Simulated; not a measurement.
# Pd4Sb8, PBE: a self-consistent calculation at fixed positions

Program: an electronic-structure code (development build), plane waves with its own PAW datasets. The cell matches entry 9014423 of the Crystallography Open Database, at 1.044 times its volume per atom.

## Input

Lengths are in Å, energies in eV and positions fractional. Keys for the starting density, mixing and convergence are left out.

```yaml
crystal:
  lattice:
    - [6.551723, 0.0, 0.0]
    - [0.0, 6.551723, 0.0]
    - [0.0, 0.0, 6.551723]
  atoms:
    - { symbol: Pd, position: [0.0, 0.0, 0.0] }
    - { symbol: Pd, position: [0.5, 0.0, 0.5] }
    - { symbol: Pd, position: [0.5, 0.5, 0.0] }
    - { symbol: Pd, position: [0.0, 0.5, 0.5] }
    - { symbol: Sb, position: [0.371, 0.371, 0.371] }
    - { symbol: Sb, position: [0.129, 0.629, 0.871] }
    - { symbol: Sb, position: [0.871, 0.129, 0.629] }
    - { symbol: Sb, position: [0.629, 0.871, 0.129] }
    - { symbol: Sb, position: [0.629, 0.629, 0.629] }
    - { symbol: Sb, position: [0.871, 0.371, 0.129] }
    - { symbol: Sb, position: [0.129, 0.871, 0.371] }
    - { symbol: Sb, position: [0.371, 0.129, 0.871] }
kpoints:
  mp_grid: { grid: [3, 3, 3], shift: [0.5, 0.5, 0.5] }
magnetization:
  spin_polarized: false
scf:
  occupations: { method: fermi_dirac }
  lower_state_search: "off"
hamiltonian:
  pseudopotentials: { kind: paw }
  xc: pbe
basis:
  ecutwfc: 420
```

## Result

- Free energy: -79771.4808 eV per cell, -6647.6234 eV per atom (its zero depends on the PAW datasets)
- Energy extrapolated to zero smearing: -79771.4234 eV per cell
- Valence electrons: 192
- k-points at the start of the run: 4
- Spin: not polarised

Electrons near each atom are the smooth valence density's integral over a sphere (radii in Å: Pd 1.40, Sb 1.40). The spheres may overlap, only waves up to 11 Å⁻¹ are summed, and the values aren't ionic charges.

| Atom | Electrons |
|---|---|
| Pd 1 | 17.43 |
| Pd 2 | 17.43 |
| Pd 3 | 17.43 |
| Pd 4 | 17.43 |
| Sb 5 | 13.08 |
| Sb 6 | 13.08 |
| Sb 7 | 13.08 |
| Sb 8 | 13.08 |
| Sb 9 | 13.08 |
| Sb 10 | 13.08 |
| Sb 11 | 13.08 |
| Sb 12 | 13.08 |

Long-wave Fourier components of the smooth valence density, as its integral over the cell times exp(-iG·r), in electrons:

| h k l | d, Å | Re | Im |
|---|---|---|---|
| 1 1 1 | 3.783 | 26.8 | 0.00 |
| 1 1 -1 | 3.783 | 26.8 | 0.00 |
| 1 -1 1 | 3.783 | 26.8 | 0.00 |
| 1 -1 -1 | 3.783 | 26.8 | 0.00 |
| 0 0 2 | 3.276 | 46.0 | 0.00 |
| 0 2 0 | 3.276 | 46.0 | 0.00 |
| 2 0 0 | 3.276 | 46.0 | 0.00 |
| 0 2 1 | 2.930 | 50.1 | 0.00 |
| 0 2 -1 | 2.930 | -50.1 | 0.00 |
| 1 0 2 | 2.930 | 50.1 | 0.00 |
| 1 0 -2 | 2.930 | -50.1 | 0.00 |
| 2 1 0 | 2.930 | 50.1 | 0.00 |
| 2 -1 0 | 2.930 | -50.1 | 0.00 |
| 1 1 2 | 2.675 | -31.9 | 0.00 |

This state isn't known to be the ground state.
